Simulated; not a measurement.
# Cu2S2Fe2O2, PBE: a self-consistent calculation at fixed positions

Program: an electronic-structure code (development build), plane waves with its own PAW datasets. The cell is strained, with displaced atoms. It was generated, and needn't be a real material.

## Input

Lengths are in Å, energies in eV and positions fractional. Keys for the starting density, mixing and convergence are left out.

```yaml
crystal:
  lattice:
    - [3.828885, -0.06943, -0.004401]
    - [-0.06943, 3.871122, 0.051571]
    - [-0.009955, 0.116652, 8.849223]
  atoms:
    - { symbol: Cu, position: [0.761726, 0.295321, 0.498065] }
    - { symbol: Cu, position: [0.282902, 0.707383, 0.505886] }
    - { symbol: S, position: [0.256457, 0.302646, 0.363704] }
    - { symbol: S, position: [0.806809, 0.761607, 0.641862] }
    - { symbol: Fe, position: [0.222971, 0.720618, 0.979326] }
    - { symbol: Fe, position: [0.758318, 0.230505, 0.006804] }
    - { symbol: O, position: [0.193829, 0.222497, 0.922844] }
    - { symbol: O, position: [0.754207, 0.771271, 0.054415] }
kpoints:
  mp_grid: { grid: [5, 5, 2], shift: [0.5, 0.5, 0.0] }
magnetization:
  spin_polarized: false
scf:
  occupations: { method: fermi_dirac }
  lower_state_search: "off"
hamiltonian:
  pseudopotentials: { kind: paw }
  xc: pbe
basis:
  ecutwfc: 420
```

## Result

- Free energy: -25145.8452 eV per cell, -3143.2306 eV per atom (its zero depends on the PAW datasets)
- Energy extrapolated to zero smearing: -25145.6145 eV per cell
- Valence electrons: 94
- k-points at the start of the run: 26
- Spin: not polarised

Electrons near each atom are the smooth valence density's integral over a sphere (radii in Å: Cu 1.40, S 1.32, Fe 1.40, O 0.95). The spheres may overlap, only waves up to 11 Å⁻¹ are summed, and the values aren't ionic charges.

| Atom | Electrons |
|---|---|
| Cu 1 | 18.94 |
| Cu 2 | 19.08 |
| S 3 | 5.54 |
| S 4 | 5.41 |
| Fe 5 | 15.80 |
| Fe 6 | 16.13 |
| O 7 | 5.62 |
| O 8 | 5.64 |

Long-wave Fourier components of the smooth valence density, as its integral over the cell times exp(-iG·r), in electrons:

| h k l | d, Å | Re | Im |
|---|---|---|---|
| 0 0 1 | 8.847 | -2.72 | 2.66 |
| 0 0 2 | 4.423 | 64.7 | 2.54 |
| 0 1 0 | 3.868 | -8.93 | 0.18 |
| 1 0 0 | 3.827 | 3.76 | 0.55 |
| 0 1 1 | 3.579 | 5.76 | 0.76 |
| 1 0 -1 | 3.514 | 4.03 | -1.12 |
| 1 0 1 | 3.510 | 7.44 | 2.54 |
| 0 1 -1 | 3.510 | 13.4 | -0.69 |
| 0 1 2 | 2.951 | 1.13 | -0.85 |
| 0 0 3 | 2.949 | -0.15 | 4.26 |
| 1 0 -2 | 2.896 | -11.7 | 0.80 |
| 1 0 2 | 2.892 | 14.4 | 2.57 |
| 0 1 -2 | 2.874 | -15.9 | 1.45 |
| 1 -1 0 | 2.771 | -35.1 | 6.79 |

This state isn't known to be the ground state.
